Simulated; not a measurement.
# P2Cu2Hf2, PBE: a self-consistent calculation at fixed positions

Program: an electronic-structure code (development build), plane waves with its own PAW datasets. The cell is disordered. It was generated, and needn't be a real material.

## Input

Lengths are in Å, energies in eV and positions fractional. Keys for the starting density, mixing and convergence are left out.

```yaml
crystal:
  lattice:
    - [5.49247, -0.804379, -0.155706]
    - [0.149637, 4.916226, 0.777954]
    - [-0.426693, -0.968362, 5.627763]
  atoms:
    - { symbol: P, position: [0.596648, 0.414475, 0.007799] }
    - { symbol: P, position: [0.885499, 0.676421, 0.672953] }
    - { symbol: Cu, position: [0.557126, 0.899967, 0.152259] }
    - { symbol: Cu, position: [0.20968, 0.464091, 0.438727] }
    - { symbol: Hf, position: [0.047552, 0.159327, 0.976954] }
    - { symbol: Hf, position: [0.478726, 0.003516, 0.640174] }
kpoints:
  mp_grid: { grid: [4, 4, 3], shift: [0.0, 0.0, 0.0] }
magnetization:
  spin_polarized: false
scf:
  occupations: { method: fermi_dirac }
  lower_state_search: "off"
hamiltonian:
  pseudopotentials: { kind: paw }
  xc: pbe
basis:
  ecutwfc: 420
```

## Result

- Free energy: -46200.6352 eV per cell, -7700.1059 eV per atom (its zero depends on the PAW datasets)
- Energy extrapolated to zero smearing: -46200.5451 eV per cell
- Valence electrons: 100
- k-points at the start of the run: 26
- Spin: not polarised

Electrons near each atom are the smooth valence density's integral over a sphere (radii in Å: P 1.39, Cu 1.40, Hf 1.40). The spheres may overlap, only waves up to 11 Å⁻¹ are summed, and the values aren't ionic charges.

| Atom | Electrons |
|---|---|
| P 1 | 4.18 |
| P 2 | 4.15 |
| Cu 3 | 18.23 |
| Cu 4 | 18.13 |
| Hf 5 | 23.55 |
| Hf 6 | 23.57 |

Long-wave Fourier components of the smooth valence density, as its integral over the cell times exp(-iG·r), in electrons:

| h k l | d, Å | Re | Im |
|---|---|---|---|
| 0 0 1 | 5.708 | 3.86 | 3.08 |
| 1 0 0 | 5.497 | -13.0 | -15.8 |
| 0 1 0 | 4.944 | 26.3 | -11.3 |
| 1 0 -1 | 4.126 | 16.0 | 14.2 |
| 1 -1 0 | 3.915 | -11.9 | 34.0 |
| 1 0 1 | 3.812 | 15.8 | 14.4 |
| 0 1 -1 | 3.784 | 11.2 | -21.0 |
| 0 1 1 | 3.692 | 24.9 | 1.41 |
| 1 1 0 | 3.476 | -35.5 | -9.89 |
| 1 -1 -1 | 3.285 | 3.07 | 10.1 |
| 1 -1 1 | 3.175 | 38.6 | 1.31 |
| 1 1 -1 | 3.062 | 11.5 | -29.9 |
| 1 1 1 | 2.883 | 20.3 | -28.9 |
| 0 0 2 | 2.854 | 18.8 | -16.2 |

This state isn't known to be the ground state.
